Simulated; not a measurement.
# MoO6CoSr2, PBE: a self-consistent calculation at fixed positions

Program: an electronic-structure code (development build), plane waves with its own PAW datasets. The cell is strained, with displaced atoms. It was generated, and needn't be a real material.

## Input

Lengths are in Å, energies in eV and positions fractional. Keys for the starting density, mixing and convergence are left out.

```yaml
crystal:
  lattice:
    - [0.033851, 3.961956, 4.015755]
    - [4.049427, 0.040626, 4.00898]
    - [4.044971, 3.950725, 0.045082]
  atoms:
    - { symbol: Mo, position: [0.992388, 0.994957, 0.985829] }
    - { symbol: O, position: [0.712884, 0.274584, 0.242268] }
    - { symbol: O, position: [0.297387, 0.713498, 0.228212] }
    - { symbol: O, position: [0.237378, 0.778772, 0.732153] }
    - { symbol: O, position: [0.742604, 0.257572, 0.737449] }
    - { symbol: O, position: [0.241743, 0.284809, 0.750444] }
    - { symbol: O, position: [0.726691, 0.759259, 0.27969] }
    - { symbol: Co, position: [0.496391, 0.518185, 0.505473] }
    - { symbol: Sr, position: [0.251574, 0.245677, 0.260282] }
    - { symbol: Sr, position: [0.756442, 0.744575, 0.763585] }
kpoints:
  mp_grid: { grid: [4, 4, 4], shift: [0.0, 0.5, 0.0] }
magnetization:
  spin_polarized: false
scf:
  occupations: { method: fermi_dirac }
  lower_state_search: "off"
hamiltonian:
  pseudopotentials: { kind: paw }
  xc: pbe
basis:
  ecutwfc: 420
```

## Result

- Free energy: -20580.7999 eV per cell, -2058.0800 eV per atom (its zero depends on the PAW datasets)
- Energy extrapolated to zero smearing: -20580.7096 eV per cell
- Valence electrons: 87
- k-points at the start of the run: 32
- Spin: not polarised

Electrons near each atom are the smooth valence density's integral over a sphere (radii in Å: Mo 1.40, O 0.95, Co 1.39, Sr 1.40). The spheres may overlap, only waves up to 11 Å⁻¹ are summed, and the values aren't ionic charges.

| Atom | Electrons |
|---|---|
| Mo 1 | 12.98 |
| O 2 | 5.61 |
| O 3 | 5.63 |
| O 4 | 5.72 |
| O 5 | 5.70 |
| O 6 | 5.63 |
| O 7 | 5.69 |
| Co 8 | 17.58 |
| Sr 9 | 8.02 |
| Sr 10 | 8.02 |

Long-wave Fourier components of the smooth valence density, as the integral over the cell of the density times exp(-iG·r), in electrons:

| h k l | d, Å | Re | Im |
|---|---|---|---|
| 1 1 1 | 4.647 | -4.35 | 3.53 |
| 1 0 0 | 4.596 | -7.20 | 0.20 |
| 0 1 0 | 4.584 | -6.41 | 1.86 |
| 0 0 1 | 4.578 | -5.13 | 1.44 |
| 0 1 1 | 4.030 | 20.8 | 0.15 |
| 1 1 0 | 3.989 | 21.4 | -0.65 |
| 1 0 1 | 3.936 | 21.2 | 5.00 |
| 1 2 1 | 2.849 | 19.0 | 2.80 |
| 1 1 2 | 2.826 | 18.6 | -6.20 |
| 1 0 -1 | 2.822 | 18.9 | -3.45 |
| 2 1 1 | 2.820 | 18.6 | 2.12 |
| 1 -1 0 | 2.805 | 19.6 | 2.33 |
| 0 1 -1 | 2.784 | 18.6 | -2.04 |
| 1 2 2 | 2.437 | -4.14 | 5.15 |

This state isn't known to be the ground state. Spin polarisation was switched off, and a magnetic state may lie much lower.
